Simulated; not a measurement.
# STe, PBE: a self-consistent calculation at fixed positions

Program: an electronic-structure code (development build), plane waves with its own PAW datasets. The cell is a known structure type with other elements put in, then strained and with its atoms displaced. It was generated, and needn't be a real material.

## Input

Lengths are in Å, energies in eV and positions fractional. Keys for the starting density, mixing and convergence are left out.

```yaml
crystal:
  lattice:
    - [-0.032733, 2.887002, 2.863393]
    - [2.864958, -0.028954, 2.859615]
    - [2.914392, 2.932657, -0.078388]
  atoms:
    - { symbol: S, position: [0.936146, 0.069377, 0.946271] }
    - { symbol: Te, position: [0.522053, 0.468257, 0.45402] }
kpoints:
  mp_grid: { grid: [5, 5, 5], shift: [0.0, 0.5, 0.0] }
magnetization:
  spin_polarized: false
scf:
  occupations: { method: fermi_dirac }
  lower_state_search: "off"
hamiltonian:
  pseudopotentials: { kind: paw }
  xc: pbe
basis:
  ecutwfc: 420
```

## Result

- Free energy: -7881.1813 eV per cell, -3940.5906 eV per atom (its zero depends on the PAW datasets)
- Energy extrapolated to zero smearing: -7881.1585 eV per cell
- Valence electrons: 22
- k-points at the start of the run: 63
- Spin: not polarised

Electrons near each atom are the smooth valence density's integral over a sphere (radii in Å: S 1.32, Te 1.40). The spheres may overlap, only waves up to 11 Å⁻¹ are summed, and the values aren't ionic charges.

| Atom | Electrons |
|---|---|
| S 1 | 5.14 |
| Te 2 | 13.92 |

Long-wave Fourier components of the smooth valence density, as its integral over the cell times exp(-iG·r), in electrons:

| h k l | d, Å | Re | Im |
|---|---|---|---|
| 0 0 1 | 3.427 | -6.97 | -1.92 |
| 1 0 0 | 3.357 | -7.28 | 2.57 |
| 0 1 0 | 3.350 | -7.21 | -3.26 |
| 1 1 1 | 3.306 | -6.62 | -2.57 |
| 1 0 1 | 2.924 | 10.8 | 3.03 |
| 0 1 1 | 2.905 | 10.4 | 4.00 |
| 1 1 0 | 2.899 | 11.4 | 0.46 |
| 0 1 -1 | 2.085 | 6.97 | -1.22 |
| 1 0 -1 | 2.082 | 6.69 | -2.56 |
| 1 1 2 | 2.066 | 5.79 | 4.30 |
| 1 -1 0 | 2.055 | 6.41 | -1.40 |
| 2 1 1 | 2.033 | 6.63 | 1.83 |
| 1 2 1 | 2.024 | 5.99 | 3.06 |
| 1 0 2 | 1.780 | -4.41 | -1.84 |

This state isn't known to be the ground state.
